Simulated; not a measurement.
# Si4Rh8Ce4SrTiO3, PBE: a self-consistent calculation at fixed positions

Program: an electronic-structure code (development build), plane waves with its own PAW datasets. The cell is a stack of two films. It was generated, and needn't be a real material.

## Input

Lengths are in Å, energies in eV and positions fractional. Keys for the starting density, mixing and convergence are left out.

```yaml
crystal:
  lattice:
    - [3.908155, 0.070587, -0.024104]
    - [-0.07082, -4.034341, -0.03961]
    - [-0.138164, 0.226298, 22.237502]
  atoms:
    - { symbol: Si, position: [0.516364, 0.234837, 0.211446] }
    - { symbol: Si, position: [0.043828, 0.232039, 0.604313] }
    - { symbol: Si, position: [0.051453, 0.76921, 0.313432] }
    - { symbol: Si, position: [0.549489, 0.709666, 0.715645] }
    - { symbol: Rh, position: [0.041828, 0.283929, 0.262288] }
    - { symbol: Rh, position: [0.534167, 0.187269, 0.666277] }
    - { symbol: Rh, position: [0.510462, 0.722041, 0.261831] }
    - { symbol: Rh, position: [0.104683, 0.723239, 0.67] }
    - { symbol: Ce, position: [0.538349, 0.209973, 0.383243] }
    - { symbol: Ce, position: [0.00497, 0.230808, 0.78514] }
    - { symbol: Ce, position: [0.054246, 0.693506, 0.144222] }
    - { symbol: Ce, position: [0.509271, 0.775196, 0.544442] }
    - { symbol: Rh, position: [0.540203, 0.192835, 0.095589] }
    - { symbol: Rh, position: [0.998737, 0.246859, 0.499547] }
    - { symbol: Rh, position: [0.500313, 0.730506, 0.028113] }
    - { symbol: Rh, position: [0.066221, 0.732416, 0.430049] }
    - { symbol: Sr, position: [0.594446, 0.696096, 0.880048] }
    - { symbol: Ti, position: [0.058901, 0.240246, 0.95872] }
    - { symbol: O, position: [0.046679, 0.247005, 0.877595] }
    - { symbol: O, position: [0.059958, 0.69503, 0.962053] }
    - { symbol: O, position: [0.548287, 0.255501, 0.950142] }
kpoints:
  mp_grid: { grid: [5, 5, 1], shift: [0.5, 0.5, 0.5] }
magnetization:
  spin_polarized: false
scf:
  occupations: { method: gaussian, width: 0.1171 }
  lower_state_search: "off"
hamiltonian:
  pseudopotentials: { kind: paw }
  xc: pbe
basis:
  ecutwfc: 420
```

## Result

- Free energy: -87829.0837 eV per cell, -4182.3373 eV per atom (its zero depends on the PAW datasets)
- Energy extrapolated to zero smearing: -87829.0055 eV per cell
- Valence electrons: 240
- k-points at the start of the run: 13
- Spin: not polarised

Electrons near each atom are the smooth valence density's integral over a sphere (radii in Å: Si 1.40, Rh 1.40, Ce 1.40, Sr 1.40, Ti 1.40, O 0.95). The spheres may overlap, only waves up to 11 Å⁻¹ are summed, and the values aren't ionic charges.

| Atom | Electrons |
|---|---|
| Si 1 | 4.29 |
| Si 2 | 3.92 |
| Si 3 | 4.30 |
| Si 4 | 4.62 |
| Rh 5 | 16.91 |
| Rh 6 | 16.78 |
| Rh 7 | 16.92 |
| Rh 8 | 16.87 |
| Ce 9 | 9.37 |
| Ce 10 | 9.56 |
| Ce 11 | 9.37 |
| Ce 12 | 9.40 |
| Rh 13 | 16.35 |
| Rh 14 | 16.51 |
| Rh 15 | 16.19 |
| Rh 16 | 16.41 |
| Sr 17 | 8.19 |
| Ti 18 | 12.09 |
| O 19 | 5.83 |
| O 20 | 5.71 |
| O 21 | 5.73 |

Long-wave Fourier components of the smooth valence density, as its integral over the cell times exp(-iG·r), in electrons:

| h k l | d, Å | Re | Im |
|---|---|---|---|
| 0 0 1 | 22.233 | -1.09 | -10.4 |
| 0 0 2 | 11.116 | 9.23 | -9.49 |
| 0 0 3 | 7.411 | 22.8 | 9.21 |
| 0 0 4 | 5.558 | 17.6 | 23.5 |
| 0 0 5 | 4.447 | -29.5 | -37.2 |
| 0 1 0 | 4.032 | -2.42 | -7.04 |
| 0 1 -1 | 3.981 | -11.2 | -8.51 |
| 0 1 1 | 3.953 | 2.52 | 1.62 |
| 1 0 0 | 3.906 | 4.00 | -11.9 |
| 1 0 -1 | 3.856 | -23.1 | -2.20 |
| 1 0 1 | 3.839 | -23.3 | 13.3 |
| 0 1 -2 | 3.815 | -0.60 | 8.91 |
| 0 1 2 | 3.766 | 6.11 | -4.71 |
| 0 0 6 | 3.705 | -4.23 | 15.4 |

This state isn't known to be the ground state.
